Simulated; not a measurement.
# Y6As2C6, r2SCAN: a self-consistent calculation at fixed positions

Program: an electronic-structure code (development build), plane waves with its own PAW datasets. The cell is a known structure type with other elements put in, then strained and with its atoms displaced. It was generated, and needn't be a real material.

## Input

Lengths are in Å, energies in eV and positions fractional. Keys for the starting density, mixing and convergence are left out.

```yaml
crystal:
  lattice:
    - [7.293699, 0.079555, -0.034588]
    - [0.040365, 3.548948, -0.049301]
    - [-0.049028, -0.13773, 9.865736]
  atoms:
    - { symbol: "Y", position: [0.476684, 0.482618, 0.192138] }
    - { symbol: "Y", position: [0.027405, 0.474572, 0.194399] }
    - { symbol: "Y", position: [0.009041, 0.493874, 0.794668] }
    - { symbol: "Y", position: [0.502332, 0.510893, 0.791537] }
    - { symbol: "Y", position: [0.241766, 0.028111, 0.462623] }
    - { symbol: "Y", position: [0.753108, 0.020902, 0.532493] }
    - { symbol: As, position: [0.238911, 0.993363, 0.010121] }
    - { symbol: As, position: [0.74152, 0.012295, 0.992562] }
    - { symbol: C, position: [0.501912, 0.483537, 0.559271] }
    - { symbol: C, position: [0.017133, 0.503012, 0.568085] }
    - { symbol: C, position: [0.987789, 0.460917, 0.435149] }
    - { symbol: C, position: [0.506832, 0.48333, 0.436885] }
    - { symbol: C, position: [0.252724, 0.995501, 0.198777] }
    - { symbol: C, position: [0.764992, 0.994712, 0.776579] }
kpoints:
  mp_grid: { grid: [3, 5, 2], shift: [0.5, 0.5, 0.5] }
magnetization:
  spin_polarized: false
scf:
  occupations: { method: cold, width: 0.0271 }
  lower_state_search: "off"
hamiltonian:
  pseudopotentials: { kind: paw }
  xc: r2scan
basis:
  ecutwfc: 500
```

## Result

- Free energy: -34404.3236 eV per cell, -2457.4517 eV per atom (its zero depends on the PAW datasets)
- Energy extrapolated to zero smearing: -34404.3232 eV per cell
- Valence electrons: 120
- k-points at the start of the run: 15
- Spin: not polarised

Electrons near each atom are the smooth valence density's integral over a sphere (radii in Å: Y 1.40, As 1.40, C 1.06). The spheres may overlap, only waves up to 11 Å⁻¹ are summed, and the values aren't ionic charges.

| Atom | Electrons |
|---|---|
| Y 1 | 8.97 |
| Y 2 | 9.01 |
| Y 3 | 8.98 |
| Y 4 | 8.90 |
| Y 5 | 8.91 |
| Y 6 | 8.92 |
| As 7 | 14.46 |
| As 8 | 14.07 |
| C 9 | 4.54 |
| C 10 | 4.26 |
| C 11 | 4.24 |
| C 12 | 4.49 |
| C 13 | 3.96 |
| C 14 | 3.65 |

Long-wave Fourier components of the smooth valence density, as its integral over the cell times exp(-iG·r), in electrons:

| h k l | d, Å | Re | Im |
|---|---|---|---|
| 0 0 1 | 9.863 | 9.18 | 0.13 |
| 1 0 0 | 7.292 | 1.16 | -3.32 |
| 1 0 -1 | 5.889 | 14.0 | -2.02 |
| 1 0 1 | 5.838 | -14.4 | -1.40 |
| 0 0 2 | 4.931 | 17.2 | -3.15 |
| 1 0 -2 | 4.103 | 1.48 | 1.56 |
| 1 0 2 | 4.067 | -1.24 | 2.17 |
| 2 0 0 | 3.646 | -4.67 | -4.28 |
| 0 1 0 | 3.547 | 4.27 | -4.91 |
| 2 0 -1 | 3.430 | -14.2 | -3.21 |
| 2 0 1 | 3.410 | -13.7 | -0.95 |
| 0 1 -1 | 3.368 | 15.9 | 2.70 |
| 0 1 1 | 3.309 | 11.9 | 1.31 |
| 0 0 3 | 3.288 | -12.8 | -4.16 |

This state isn't known to be the ground state.
